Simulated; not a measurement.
# Br2O4Sc2La2Co2As2, PBE: a self-consistent calculation at fixed positions

Program: an electronic-structure code (development build), plane waves with its own PAW datasets. The cell is a stack of two films. It was generated, and needn't be a real material.

## Input

Lengths are in Å, energies in eV and positions fractional. Keys for the starting density, mixing and convergence are left out.

```yaml
crystal:
  lattice:
    - [4.060164, 0.002365, 0.008198]
    - [0.00537, 9.201074, 0.000398]
    - [0.016375, 0.00035, 8.119277]
  atoms:
    - { symbol: Br, position: [0.173922, 0.645226, 0.201246] }
    - { symbol: Br, position: [0.66163, 0.296444, 0.239763] }
    - { symbol: O, position: [0.66654, 0.965503, 0.06472] }
    - { symbol: O, position: [0.164163, 0.947699, 0.317043] }
    - { symbol: Sc, position: [0.154756, 0.912352, 0.056307] }
    - { symbol: Sc, position: [0.63194, 0.004947, 0.362146] }
    - { symbol: La, position: [0.72514, 0.1214, 0.862424] }
    - { symbol: La, position: [0.206885, 0.815016, 0.591765] }
    - { symbol: Co, position: [0.710074, 0.453503, 0.610801] }
    - { symbol: Co, position: [0.292262, 0.46729, 0.826428] }
    - { symbol: As, position: [0.714026, 0.588509, 0.851954] }
    - { symbol: As, position: [0.260637, 0.306779, 0.599738] }
    - { symbol: O, position: [0.712438, 0.969735, 0.598084] }
    - { symbol: O, position: [0.281602, 0.97688, 0.823909] }
kpoints:
  mp_grid: { grid: [5, 2, 3], shift: [0.0, 0.5, 0.5] }
magnetization:
  spin_polarized: false
scf:
  occupations: { method: fermi_dirac }
  lower_state_search: "off"
hamiltonian:
  pseudopotentials: { kind: paw }
  xc: pbe
basis:
  ecutwfc: 420
```

## Result

- Free energy: -44586.4476 eV per cell, -3184.7463 eV per atom (its zero depends on the PAW datasets)
- Energy extrapolated to zero smearing: -44586.2985 eV per cell
- Valence electrons: 146
- k-points at the start of the run: 15
- Spin: not polarised

Electrons near each atom are the smooth valence density's integral over a sphere (radii in Å: Br 1.40, O 0.95, Sc 1.40, La 1.40, Co 1.39, As 1.40). The spheres may overlap, only waves up to 11 Å⁻¹ are summed, and the values aren't ionic charges.

| Atom | Electrons |
|---|---|
| Br 1 | 6.03 |
| Br 2 | 6.00 |
| O 3 | 5.75 |
| O 4 | 5.70 |
| Sc 5 | 9.91 |
| Sc 6 | 9.84 |
| La 7 | 8.32 |
| La 8 | 8.16 |
| Co 9 | 16.58 |
| Co 10 | 16.85 |
| As 11 | 14.33 |
| As 12 | 14.10 |
| O 13 | 5.68 |
| O 14 | 5.71 |

Long-wave Fourier components of the smooth valence density, as its integral over the cell times exp(-iG·r), in electrons:

| h k l | d, Å | Re | Im |
|---|---|---|---|
| 0 1 0 | 9.201 | -2.43 | -2.77 |
| 0 0 1 | 8.119 | -3.69 | 34.2 |
| 0 1 1 | 6.088 | 12.3 | -20.3 |
| 0 1 -1 | 6.088 | -5.15 | 44.5 |
| 0 2 0 | 4.601 | 43.7 | 23.1 |
| 1 0 0 | 4.060 | -13.5 | -0.94 |
| 0 0 2 | 4.060 | -8.87 | -3.05 |
| 0 2 1 | 4.003 | 7.19 | -2.47 |
| 0 2 -1 | 4.003 | 11.7 | -33.3 |
| 1 1 0 | 3.716 | 7.98 | 6.87 |
| 0 1 2 | 3.714 | 7.61 | 4.70 |
| 0 1 -2 | 3.714 | 18.1 | -0.23 |
| 1 -1 0 | 3.713 | 2.43 | -10.5 |
| 1 0 1 | 3.637 | 3.89 | -11.2 |

This state isn't known to be the ground state.
